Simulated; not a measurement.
# Pd2Hf4, PBE: a self-consistent calculation at fixed positions

Program: an electronic-structure code (development build), plane waves with its own PAW datasets. The cell is strained, with displaced atoms. It was generated, and needn't be a real material.

## Input

Lengths are in Å, energies in eV and positions fractional. Keys for the starting density, mixing and convergence are left out.

```yaml
crystal:
  lattice:
    - [-0.006006, 6.461226, 0.109696]
    - [3.33663, -0.003003, 0.060466]
    - [1.56395, 1.520499, -5.75622]
  atoms:
    - { symbol: Pd, position: [0.976853, 0.033468, 0.009605] }
    - { symbol: Pd, position: [0.481731, 0.992395, 0.013759] }
    - { symbol: Hf, position: [0.181354, 0.314948, 0.367019] }
    - { symbol: Hf, position: [0.666798, 0.387435, 0.322162] }
    - { symbol: Hf, position: [0.326557, 0.671782, 0.659757] }
    - { symbol: Hf, position: [0.830206, 0.642157, 0.652423] }
kpoints:
  mp_grid: { grid: [3, 6, 3], shift: [0.0, 0.5, 0.5] }
magnetization:
  spin_polarized: false
scf:
  occupations: { method: fermi_dirac }
  lower_state_search: "off"
hamiltonian:
  pseudopotentials: { kind: paw }
  xc: pbe
basis:
  ecutwfc: 420
```

## Result

- Free energy: -76832.5405 eV per cell, -12805.4234 eV per atom (its zero depends on the PAW datasets)
- Energy extrapolated to zero smearing: -76832.4717 eV per cell
- Valence electrons: 140
- k-points at the start of the run: 27
- Spin: not polarised

Electrons near each atom are the smooth valence density's integral over a sphere (radii in Å: Pd 1.40, Hf 1.40). The spheres may overlap, only waves up to 11 Å⁻¹ are summed, and the values aren't ionic charges.

| Atom | Electrons |
|---|---|
| Pd 1 | 17.19 |
| Pd 2 | 17.22 |
| Hf 3 | 24.09 |
| Hf 4 | 23.99 |
| Hf 5 | 24.06 |
| Hf 6 | 23.96 |

Long-wave Fourier components of the smooth valence density, as its integral over the cell times exp(-iG·r), in electrons:

| h k l | d, Å | Re | Im |
|---|---|---|---|
| 1 0 0 | 6.277 | -1.49 | -0.77 |
| 0 0 1 | 5.809 | -19.4 | -1.87 |
| 1 0 1 | 4.881 | 0.96 | 8.45 |
| 1 0 -1 | 3.833 | -4.56 | 1.27 |
| 0 1 0 | 3.236 | -16.6 | -0.31 |
| 0 1 1 | 3.175 | -1.76 | -2.91 |
| 2 0 0 | 3.138 | -16.9 | 6.97 |
| 2 0 1 | 3.085 | -2.22 | 4.02 |
| 1 -1 0 | 2.949 | 4.46 | -2.53 |
| 1 1 1 | 2.919 | 1.68 | 0.92 |
| 1 0 2 | 2.913 | 9.17 | -5.48 |
| 0 0 2 | 2.904 | -2.30 | -4.46 |
| 1 1 0 | 2.809 | -0.56 | -11.1 |
| 1 -1 -1 | 2.755 | -0.99 | 11.1 |

This state isn't known to be the ground state.
